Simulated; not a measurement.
# CrN, HSE06: a self-consistent calculation at fixed positions

Program: an electronic-structure code (development build), plane waves with its own PAW datasets. The cell is strained, with displaced atoms. It was generated, and needn't be a real material.

## Input

Lengths are in Å, energies in eV and positions fractional. Keys for the starting density, mixing and convergence are left out.

```yaml
crystal:
  lattice:
    - [0.01938, 2.031703, 2.044334]
    - [2.060775, -0.01208, 2.075793]
    - [2.050231, 2.052619, -0.001536]
  atoms:
    - { symbol: Cr, position: [0.006138, 0.987934, 0.023778], spin: 3.0 }
    - { symbol: "N", position: [0.487963, 0.478933, 0.511761] }
kpoints:
  mp_grid: { grid: [5, 5, 5], shift: [0, 0, 0] }
magnetization:
  spin_polarized: true
scf:
  occupations: { method: fermi_dirac }
hamiltonian:
  pseudopotentials: { kind: paw }
  xc: hse06
basis:
  ecutwfc: 420
```

## Result

The hybrid ran on the mesh above. Its free energy and density were then corrected to a 8×7×7 mesh, by adding the change that a PBE run showed between the two meshes.

- Free energy: -3761.8253 eV per cell, -1880.9126 eV per atom (its zero depends on the PAW datasets)
- Valence electrons: 19
- k-points at the start of the run: 63
- Spin: collinear
- Total spin moment of the cell: about 3.1 μB

Electrons near each atom are the smooth valence density's integral over a sphere (radii in Å: Cr 1.40, N 1.02). The spheres may overlap, only waves up to 11 Å⁻¹ are summed, and the values aren't ionic charges. The spin moments are the program's own, from other spheres that don't overlap.

| Atom | Electrons | Spin moment, μB |
|---|---|---|
| Cr 1 | 14.18 | 2.44 |
| N 2 | 5.15 | 0.04 |

Long-wave Fourier components of the smooth valence density, as its integral over the cell times exp(-iG·r), in electrons:

| h k l | d, Å | Re | Im |
|---|---|---|---|
| 0 1 0 | 2.390 | 5.12 | 0.22 |
| 0 0 1 | 2.373 | 5.01 | -0.97 |
| 1 1 1 | 2.371 | 5.06 | -1.28 |
| 1 0 0 | 2.341 | 5.05 | -0.52 |
| 1 1 0 | 2.061 | 9.01 | 0.72 |
| 1 0 1 | 2.048 | 8.87 | -1.26 |
| 0 1 1 | 2.046 | 8.95 | -0.37 |
| 0 1 -1 | 1.464 | 5.15 | 1.16 |
| 1 2 1 | 1.462 | 5.22 | 0.11 |
| 1 1 2 | 1.451 | 5.02 | -1.03 |
| 1 -1 0 | 1.444 | 5.09 | -0.53 |
| 1 0 -1 | 1.441 | 5.07 | 0.60 |
| 2 1 1 | 1.441 | 5.03 | -0.43 |
| 1 2 0 | 1.251 | 2.62 | 0.19 |

This state isn't known to be the ground state. A hybrid can settle in a wrong state on a partly filled d or f shell, so these values are doubtful.
